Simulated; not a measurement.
# P4Cu2Y2, r2SCAN: a self-consistent calculation at fixed positions

Program: an electronic-structure code (development build), plane waves with its own PAW datasets. The cell is strained, with displaced atoms. It was generated, and needn't be a real material.

## Input

Lengths are in Å, energies in eV and positions fractional. Keys for the starting density, mixing and convergence are left out.

```yaml
crystal:
  lattice:
    - [2.681713, 2.762488, -0.017171]
    - [2.679354, -2.760154, -0.026996]
    - [0.080935, -0.017812, -9.836566]
  atoms:
    - { symbol: P, position: [0.246807, 0.210676, 0.982142] }
    - { symbol: P, position: [0.772114, 0.750451, 0.996993] }
    - { symbol: Cu, position: [0.287758, 0.266889, 0.480494] }
    - { symbol: Cu, position: [0.721863, 0.751318, 0.508381] }
    - { symbol: "Y", position: [0.205813, 0.664859, 0.74631] }
    - { symbol: "Y", position: [0.72225, 0.236826, 0.204171] }
    - { symbol: P, position: [0.257043, 0.743474, 0.321175] }
    - { symbol: P, position: [0.760525, 0.231385, 0.68522] }
kpoints:
  mp_grid: { grid: [5, 5, 2], shift: [0.5, 0.5, 0.0] }
magnetization:
  spin_polarized: false
scf:
  occupations: { method: methfessel_paxton, width: 0.1802 }
  lower_state_search: "off"
hamiltonian:
  pseudopotentials: { kind: paw }
  xc: r2scan
basis:
  ecutwfc: 500
```

## Result

- Free energy: -24024.6363 eV per cell, -3003.0795 eV per atom (its zero depends on the PAW datasets)
- Energy extrapolated to zero smearing: -24024.6353 eV per cell
- Valence electrons: 80
- k-points at the start of the run: 26
- Spin: not polarised

Electrons near each atom are the smooth valence density's integral over a sphere (radii in Å: P 1.39, Cu 1.40, Y 1.40). The spheres may overlap, only waves up to 11 Å⁻¹ are summed, and the values aren't ionic charges.

| Atom | Electrons |
|---|---|
| P 1 | 4.39 |
| P 2 | 4.41 |
| Cu 3 | 18.54 |
| Cu 4 | 18.51 |
| Y 5 | 8.99 |
| Y 6 | 8.88 |
| P 7 | 4.58 |
| P 8 | 4.68 |

Long-wave Fourier components of the smooth valence density, as its integral over the cell times exp(-iG·r), in electrons:

| h k l | d, Å | Re | Im |
|---|---|---|---|
| 0 0 1 | 9.835 | -28.8 | -0.19 |
| 0 0 2 | 4.918 | 21.0 | -1.31 |
| 1 0 0 | 3.848 | -5.43 | 0.32 |
| 0 1 0 | 3.845 | -3.61 | -0.72 |
| 0 1 1 | 3.598 | -7.03 | -5.24 |
| 1 0 1 | 3.595 | 11.4 | 5.12 |
| 1 0 -1 | 3.572 | 1.48 | -1.69 |
| 0 1 -1 | 3.564 | 11.5 | 1.02 |
| 0 0 3 | 3.279 | -25.0 | -4.60 |
| 0 1 2 | 3.050 | 1.24 | -0.12 |
| 1 0 2 | 3.044 | 4.39 | 0.89 |
| 1 0 -2 | 3.017 | -17.0 | 1.47 |
| 0 1 -2 | 3.008 | 1.22 | 1.09 |
| 1 -1 0 | 2.761 | 18.4 | 1.41 |

This state isn't known to be the ground state.
